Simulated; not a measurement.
# LaI2Ca3NP, a composed functional: a self-consistent calculation at fixed positions

Program: an electronic-structure code (development build), plane waves with its own PAW datasets. The cell is a stack of two films. It was generated, and needn't be a real material.

## Input

Lengths are in Å, energies in eV and positions fractional. Keys for the starting density, mixing and convergence are left out.

```yaml
crystal:
  lattice:
    - [4.258891, -0.019044, 0.009176]
    - [0.019044, -4.261596, -0.002599]
    - [0.025551, 0.007237, 12.082534]
  atoms:
    - { symbol: La, position: [0.266638, 0.957856, 0.241267] }
    - { symbol: I, position: [0.762984, 0.471116, 0.368108] }
    - { symbol: I, position: [0.781064, 0.481139, 0.101698] }
    - { symbol: Ca, position: [0.40388, 0.516189, 0.629313] }
    - { symbol: Ca, position: [0.936251, 0.529861, 0.865601] }
    - { symbol: Ca, position: [0.894319, 0.023884, 0.63797] }
    - { symbol: "N", position: [0.905888, 0.506384, 0.629123] }
    - { symbol: P, position: [0.402385, 0.012992, 0.863933] }
kpoints:
  mp_grid: { grid: [4, 4, 2], shift: [0.0, 0.5, 0.5] }
magnetization:
  spin_polarized: false
scf:
  occupations: { method: fermi_dirac, width: 0.066 }
  lower_state_search: "off"
hamiltonian:
  pseudopotentials: { kind: paw }
  xc: { exchange: { b88: 0.55, rpw86: 0.45 }, correlation: pbesol }
basis:
  ecutwfc: 420
```

## Result

- Free energy: -28070.3723 eV per cell, -3508.7965 eV per atom (its zero depends on the PAW datasets)
- Energy extrapolated to zero smearing: -28070.3401 eV per cell
- Valence electrons: 85
- k-points at the start of the run: 16
- Spin: not polarised

Electrons near each atom are the smooth valence density's integral over a sphere (radii in Å: La 1.40, I 1.40, Ca 1.40, N 1.02, P 1.39). The spheres may overlap, only waves up to 11 Å⁻¹ are summed, and the values aren't ionic charges.

| Atom | Electrons |
|---|---|
| La 1 | 8.19 |
| I 2 | 15.16 |
| I 3 | 15.17 |
| Ca 4 | 8.90 |
| Ca 5 | 8.48 |
| Ca 6 | 8.92 |
| N 7 | 4.95 |
| P 8 | 4.29 |

Long-wave Fourier components of the smooth valence density, as its integral over the cell times exp(-iG·r), in electrons:

| h k l | d, Å | Re | Im |
|---|---|---|---|
| 0 0 1 | 12.082 | -3.99 | -3.42 |
| 0 0 2 | 6.041 | -8.87 | -9.29 |
| 0 1 0 | 4.261 | -27.8 | -1.28 |
| 1 0 0 | 4.259 | 10.4 | 23.0 |
| 0 0 3 | 4.027 | 11.1 | 3.14 |
| 1 0 1 | 4.022 | 9.39 | 3.97 |
| 0 1 -1 | 4.020 | 1.14 | -3.79 |
| 0 1 1 | 4.017 | -2.10 | 6.15 |
| 1 0 -1 | 4.011 | -6.07 | -4.02 |
| 1 0 2 | 3.488 | 0.41 | 6.02 |
| 0 1 -2 | 3.484 | -7.04 | -1.17 |
| 0 1 2 | 3.480 | -7.39 | -1.85 |
| 1 0 -2 | 3.474 | -0.35 | 7.11 |
| 1 1 0 | 3.026 | 0.64 | -22.7 |

This state isn't known to be the ground state.
